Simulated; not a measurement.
# Au2Hf, r2SCAN +U with spin-orbit coupling: a self-consistent calculation at fixed positions

Program: an electronic-structure code (development build), plane waves with its own PAW datasets. The cell is a crystal's, with a point defect. It was generated, and needn't be a real material.

## Input

Lengths are in Å, energies in eV and positions fractional. Keys for the starting density, mixing and convergence are left out.

```yaml
crystal:
  lattice:
    - [0.069699, 3.385829, 3.337553]
    - [3.373473, 0.047835, 3.359417]
    - [3.40374, 3.437961, 0.017567]
  atoms:
    - { symbol: Au, position: [0.276145, 0.231448, 0.258556] }
    - { symbol: Au, position: [0.760143, 0.783887, 0.722377] }
    - { symbol: Hf, position: [0.970773, 0.008595, 0.007103] }
kpoints:
  mp_grid: { grid: [5, 5, 5], shift: [0.0, 0.5, 0.5] }
magnetization:
  noncollinear: true
  spin_orbit: true
scf:
  occupations: { method: fermi_dirac, width: 0.0367 }
hamiltonian:
  pseudopotentials: { kind: paw_fr }
  xc: r2scan
  hubbard:
    projectors: all-electron-ortho-atomic
    sites: [{ species: Hf, l: d, u_eff: 5.62 }]
basis:
  ecutwfc: 500
```

## Result

- Free energy: -41979.4059 eV per cell, -13993.1353 eV per atom (its zero depends on the PAW datasets)
- Energy extrapolated to zero smearing: -41979.4034 eV per cell
- Valence electrons: 64
- k-points at the start of the run: 63
- Spin: spinor wavefunctions, with every site's spin moment under 0.01 μB

Electrons near each atom are the smooth valence density's integral over a sphere (radii in Å: Au 1.40, Hf 1.40). The spheres may overlap, only waves up to 11 Å⁻¹ are summed, and the values aren't ionic charges.

| Atom | Electrons |
|---|---|
| Au 1 | 17.91 |
| Au 2 | 17.88 |
| Hf 3 | 23.64 |

Eigenvalues of the Hubbard occupation matrices (spin and orbital together):

- Hf 3 5d: 0.10 0.10 0.12 0.12 0.20 0.20 0.23 0.23 0.63 0.63

Long-wave Fourier components of the smooth valence density, as its integral over the cell times exp(-iG·r), in electrons:

| h k l | d, Å | Re | Im |
|---|---|---|---|
| 1 1 1 | 3.932 | 19.8 | 1.71 |
| 0 0 1 | 3.904 | 16.6 | -1.08 |
| 0 1 0 | 3.859 | 24.3 | -1.28 |
| 1 0 0 | 3.825 | 17.8 | 3.77 |
| 1 0 1 | 3.387 | -7.21 | 3.98 |
| 0 1 1 | 3.353 | -7.24 | -2.13 |
| 1 1 0 | 3.340 | -6.78 | 6.54 |
| 1 1 2 | 2.419 | 33.2 | -0.19 |
| 1 2 1 | 2.380 | 32.5 | -2.25 |
| 0 1 -1 | 2.380 | 32.0 | -2.02 |
| 2 1 1 | 2.376 | 31.7 | -0.07 |
| 1 0 -1 | 2.352 | 31.4 | 0.09 |
| 1 -1 0 | 2.348 | 31.4 | 2.22 |
| 2 1 2 | 2.056 | 9.69 | 3.15 |

A later search on this cell and these settings reached a lower state, so the state above isn't the ground state.
